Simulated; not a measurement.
# O4Zr2, Hartree-Fock: a self-consistent calculation at fixed positions

Program: an electronic-structure code (development build), plane waves with its own PAW datasets. The cell matches entry 1525705 of the Crystallography Open Database, at 1.000 times its volume per atom.

## Input

Lengths are in Å, energies in eV and positions fractional. Keys for the starting density, mixing and convergence are left out.

```yaml
crystal:
  lattice:
    - [3.5781, 0.0, 0.0]
    - [0.0, 3.5781, 0.0]
    - [0.0, 0.0, 5.1623]
  atoms:
    - { symbol: O, position: [0.0, 0.5, 0.0484] }
    - { symbol: O, position: [0.0, 0.5, 0.5484] }
    - { symbol: O, position: [0.5, 0.0, 0.4516] }
    - { symbol: O, position: [0.5, 0.0, 0.9516] }
    - { symbol: Zr, position: [0.0, 0.0, 0.0] }
    - { symbol: Zr, position: [0.5, 0.5, 0.5] }
kpoints:
  mp_grid: { grid: [3, 3, 2], shift: [0, 0, 0] }
magnetization:
  spin_polarized: false
scf:
  occupations: { method: gaussian, width: 0.0378 }
hamiltonian:
  pseudopotentials: { kind: paw }
  xc: hf
basis:
  ecutwfc: 420
```

## Result

The hybrid ran on the mesh above. Its free energy and density were then corrected to a 5×5×4 mesh, by adding the change that a PBE run showed between the two meshes.

- Free energy: -10514.4980 eV per cell, -1752.4163 eV per atom (its zero depends on the PAW datasets)
- Valence electrons: 48
- k-points at the start of the run: 6
- Spin: not polarised

Electrons near each atom are the smooth valence density's integral over a sphere (radii in Å: O 0.95, Zr 1.40). The spheres may overlap, only waves up to 11 Å⁻¹ are summed, and the values aren't ionic charges.

| Atom | Electrons |
|---|---|
| O 1 | 6.20 |
| O 2 | 6.20 |
| O 3 | 6.20 |
| O 4 | 6.20 |
| Zr 5 | 11.81 |
| Zr 6 | 11.81 |

Long-wave Fourier components of the smooth valence density, as its integral over the cell times exp(-iG·r), in electrons:

| h k l | d, Å | Re | Im |
|---|---|---|---|
| 0 1 1 | 2.941 | 11.3 | 0.00 |
| 0 1 -1 | 2.941 | 11.3 | 0.00 |
| 1 0 1 | 2.941 | 11.3 | 0.00 |
| 1 0 -1 | 2.941 | 11.3 | 0.00 |
| 0 0 2 | 2.581 | 24.1 | 0.00 |
| 1 1 0 | 2.530 | -7.33 | 0.00 |
| 1 -1 0 | 2.530 | -7.33 | 0.00 |
| 0 1 2 | 2.093 | 0.00 | 7.73 |
| 0 1 -2 | 2.093 | 0.00 | -7.73 |
| 1 0 2 | 2.093 | 0.00 | -7.73 |
| 1 0 -2 | 2.093 | 0.00 | 7.73 |
| 1 1 2 | 1.807 | -3.64 | 0.00 |
| 1 1 -2 | 1.807 | -3.64 | 0.00 |
| 1 -1 2 | 1.807 | -3.64 | 0.00 |

This state isn't known to be the ground state.
